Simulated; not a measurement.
# CuLi2O2, HSE06: a self-consistent calculation at fixed positions

Program: an electronic-structure code (development build), plane waves with its own PAW datasets. The cell is a known structure type with other elements put in, at an estimated volume. It was generated, and needn't be a real material.

## Input

Lengths are in Å, energies in eV and positions fractional. Keys for the starting density, mixing and convergence are left out.

```yaml
crystal:
  lattice:
    - [0.0, 2.910297, 0.0]
    - [3.658659, 0.0, 0.0]
    - [1.82933, 1.455149, -4.575281]
  atoms:
    - { symbol: Cu, position: [0.0, 0.0, 0.0], spin: 1.0 }
    - { symbol: Li, position: [0.265, 0.265, 0.47] }
    - { symbol: Li, position: [0.735, 0.735, 0.53] }
    - { symbol: O, position: [0.643, 0.143, 0.714] }
    - { symbol: O, position: [0.357, 0.857, 0.286] }
kpoints:
  mp_grid: { grid: [4, 3, 2], shift: [0, 0, 0] }
magnetization:
  spin_polarized: true
scf:
  occupations: { method: gaussian, width: 0.0212 }
hamiltonian:
  pseudopotentials: { kind: paw }
  xc: hse06
basis:
  ecutwfc: 420
```

## Result

The hybrid ran on the mesh above. Its free energy and density were then corrected to a 6×5×4 mesh, by adding the change that a PBE run showed between the two meshes.

- Free energy: -8170.2880 eV per cell, -1634.0576 eV per atom (its zero depends on the PAW datasets)
- Valence electrons: 37
- k-points at the start of the run: 14
- Spin: collinear
- Total spin moment of the cell: about 1.0 μB

Electrons near each atom are the smooth valence density's integral over a sphere (radii in Å: Cu 1.40, Li 1.40, O 0.95). The spheres may overlap, only waves up to 11 Å⁻¹ are summed, and the values aren't ionic charges. The spin moments are the program's own, from other spheres that don't overlap.

| Atom | Electrons | Spin moment, μB |
|---|---|---|
| Cu 1 | 18.98 | 0.71 |
| Li 2 | 4.25 | 0.00 |
| Li 3 | 4.25 | 0.00 |
| O 4 | 5.76 | 0.15 |
| O 5 | 5.76 | 0.15 |

Long-wave Fourier components of the smooth valence density, as its integral over the cell times exp(-iG·r), in electrons:

| h k l | d, Å | Re | Im |
|---|---|---|---|
| 0 0 1 | 4.575 | 9.53 | 0.00 |
| 0 1 0 | 3.397 | 20.9 | 0.00 |
| 0 1 1 | 3.397 | 20.9 | 0.00 |
| 1 0 0 | 2.773 | 8.18 | 0.00 |
| 1 0 1 | 2.773 | 8.18 | 0.00 |
| 0 1 -1 | 2.343 | 6.89 | 0.00 |
| 0 1 2 | 2.343 | 6.89 | 0.00 |
| 0 0 2 | 2.288 | 9.14 | 0.00 |
| 1 1 1 | 2.278 | 8.60 | 0.00 |
| 1 -1 0 | 2.278 | 8.60 | 0.00 |
| 1 0 2 | 2.106 | 18.7 | 0.00 |
| 1 0 -1 | 2.106 | 18.7 | 0.00 |
| 1 1 0 | 2.039 | 10.0 | 0.00 |
| 1 1 2 | 2.039 | 10.0 | 0.00 |

This state isn't known to be the ground state.
